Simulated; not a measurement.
# Ru2TbSi2, PBE: a self-consistent calculation at fixed positions

Program: an electronic-structure code (development build), plane waves with its own PAW datasets. The cell matches entry 1538172 of the Crystallography Open Database, at 0.979 times its volume per atom.

## Input

Lengths are in Å, energies in eV and positions fractional. Keys for the starting density, mixing and convergence are left out.

```yaml
crystal:
  lattice:
    - [-2.06346765, 2.06346765, 4.75282733]
    - [2.06346765, -2.06346765, 4.75282733]
    - [2.06346765, 2.06346765, -4.75282733]
  atoms:
    - { symbol: Ru, position: [0.75, 0.25, 0.5] }
    - { symbol: Ru, position: [0.25, 0.75, 0.5] }
    - { symbol: Tb, position: [0.0, 0.0, 0.0] }
    - { symbol: Si, position: [0.371, 0.371, 0.0] }
    - { symbol: Si, position: [0.629, 0.629, 0.0] }
kpoints:
  mp_grid: { grid: [5, 5, 6], shift: [0.5, 0.5, 0.5] }
magnetization:
  spin_polarized: true
scf:
  occupations: { method: gaussian, width: 0.2704 }
hamiltonian:
  pseudopotentials: { kind: paw }
  xc: pbe
basis:
  ecutwfc: 420
```

## Result

- Free energy: -22977.1581 eV per cell, -4595.4316 eV per atom (its zero depends on the PAW datasets)
- Energy extrapolated to zero smearing: -22977.0264 eV per cell
- Valence electrons: 59
- k-points at the start of the run: 45
- Spin: collinear
- Total spin moment of the cell: about 6.0 μB

Electrons near each atom are the smooth valence density's integral over a sphere (radii in Å: Ru 1.40, Tb 1.40, Si 1.40). The spheres may overlap, only waves up to 11 Å⁻¹ are summed, and the values aren't ionic charges. The spin moments are the program's own, from other spheres that don't overlap.

| Atom | Electrons | Spin moment, μB |
|---|---|---|
| Ru 1 | 15.54 | 0.02 |
| Ru 2 | 15.54 | 0.02 |
| Tb 3 | 16.74 | 5.91 |
| Si 4 | 4.08 | 0.00 |
| Si 5 | 4.08 | 0.00 |

Long-wave Fourier components of the smooth valence density, as its integral over the cell times exp(-iG·r), in electrons:

| h k l | d, Å | Re | Im |
|---|---|---|---|
| 1 1 -1 | 4.753 | -11.2 | 0.00 |
| 0 1 0 | 3.786 | 11.0 | 0.00 |
| 0 1 -1 | 3.786 | 11.0 | 0.00 |
| 1 0 0 | 3.786 | 11.0 | 0.00 |
| 1 0 -1 | 3.786 | 11.0 | 0.00 |
| 0 0 1 | 2.918 | -5.61 | 0.00 |
| 1 -1 0 | 2.918 | -5.60 | 0.00 |
| 1 2 -2 | 2.513 | 10.7 | 0.00 |
| 1 2 -1 | 2.513 | 10.7 | 0.00 |
| 2 1 -1 | 2.513 | 10.7 | 0.00 |
| 2 1 -2 | 2.513 | 10.7 | 0.00 |
| 0 2 -1 | 2.487 | 25.5 | 0.00 |
| 1 1 0 | 2.487 | 25.5 | 0.00 |
| 1 1 -2 | 2.487 | 25.5 | 0.00 |

This state isn't known to be the ground state. An open f shell has many self-consistent states, and a run often ends in a higher one.
